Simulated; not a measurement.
# F4Cl4Sn4, a composed functional: a self-consistent calculation at fixed positions

Program: an electronic-structure code (development build), plane waves with its own PAW datasets. The cell matches entry 2107070 of the Crystallography Open Database, at 1.024 times its volume per atom.

## Input

Lengths are in Å, energies in eV and positions fractional. Keys for the starting density, mixing and convergence are left out.

```yaml
crystal:
  lattice:
    - [6.174428, 0.0, 0.0]
    - [0.0, 4.399507, 0.0]
    - [0.0, 0.0, 10.216128]
  atoms:
    - { symbol: F, position: [0.4027, 0.25, 0.5195] }
    - { symbol: F, position: [0.0973, 0.75, 0.0195] }
    - { symbol: F, position: [0.9027, 0.25, 0.9805] }
    - { symbol: F, position: [0.5973, 0.75, 0.4805] }
    - { symbol: Cl, position: [0.3947, 0.25, 0.8638] }
    - { symbol: Cl, position: [0.1053, 0.75, 0.3638] }
    - { symbol: Cl, position: [0.8947, 0.25, 0.6362] }
    - { symbol: Cl, position: [0.6053, 0.75, 0.1362] }
    - { symbol: Sn, position: [0.2122, 0.25, 0.0861] }
    - { symbol: Sn, position: [0.2878, 0.75, 0.5861] }
    - { symbol: Sn, position: [0.7122, 0.25, 0.4139] }
    - { symbol: Sn, position: [0.7878, 0.75, 0.9139] }
kpoints:
  mp_grid: { grid: [3, 4, 2], shift: [0.0, 0.0, 0.0] }
magnetization:
  spin_polarized: false
scf:
  occupations: { method: fermi_dirac }
  lower_state_search: "off"
hamiltonian:
  pseudopotentials: { kind: paw }
  xc: { exchange: rpbe, correlation: pbe }
basis:
  ecutwfc: 420
```

## Result

- Free energy: -31714.4392 eV per cell, -2642.8699 eV per atom (its zero depends on the PAW datasets)
- Energy extrapolated to zero smearing: -31714.4392 eV per cell
- Valence electrons: 112
- k-points at the start of the run: 12
- Spin: not polarised

Electrons near each atom are the smooth valence density's integral over a sphere (radii in Å: F 0.96, Cl 1.28, Sn 1.40). The spheres may overlap, only waves up to 11 Å⁻¹ are summed, and the values aren't ionic charges.

| Atom | Electrons |
|---|---|
| F 1 | 6.71 |
| F 2 | 6.71 |
| F 3 | 6.71 |
| F 4 | 6.71 |
| Cl 5 | 6.23 |
| Cl 6 | 6.23 |
| Cl 7 | 6.23 |
| Cl 8 | 6.23 |
| Sn 9 | 11.98 |
| Sn 10 | 11.98 |
| Sn 11 | 11.98 |
| Sn 12 | 11.98 |

Long-wave Fourier components of the smooth valence density, as its integral over the cell times exp(-iG·r), in electrons:

| h k l | d, Å | Re | Im |
|---|---|---|---|
| 1 0 1 | 5.284 | 18.3 | 0.00 |
| 1 0 -1 | 5.284 | 18.3 | 0.00 |
| 0 0 2 | 5.108 | 42.5 | 0.00 |
| 0 1 1 | 4.041 | -2.87 | 0.00 |
| 0 1 -1 | 4.041 | 2.87 | 0.00 |
| 1 0 2 | 3.936 | -25.3 | 0.00 |
| 1 0 -2 | 3.936 | 25.3 | 0.00 |
| 1 1 1 | 3.381 | -22.9 | 0.00 |
| 1 1 -1 | 3.381 | -22.9 | 0.00 |
| 1 -1 1 | 3.381 | 22.9 | 0.00 |
| 1 -1 -1 | 3.381 | 22.9 | 0.00 |
| 2 0 0 | 3.087 | -18.6 | 0.00 |
| 1 0 3 | 2.982 | 25.5 | 0.00 |
| 1 0 -3 | 2.982 | 25.5 | 0.00 |

This state isn't known to be the ground state.
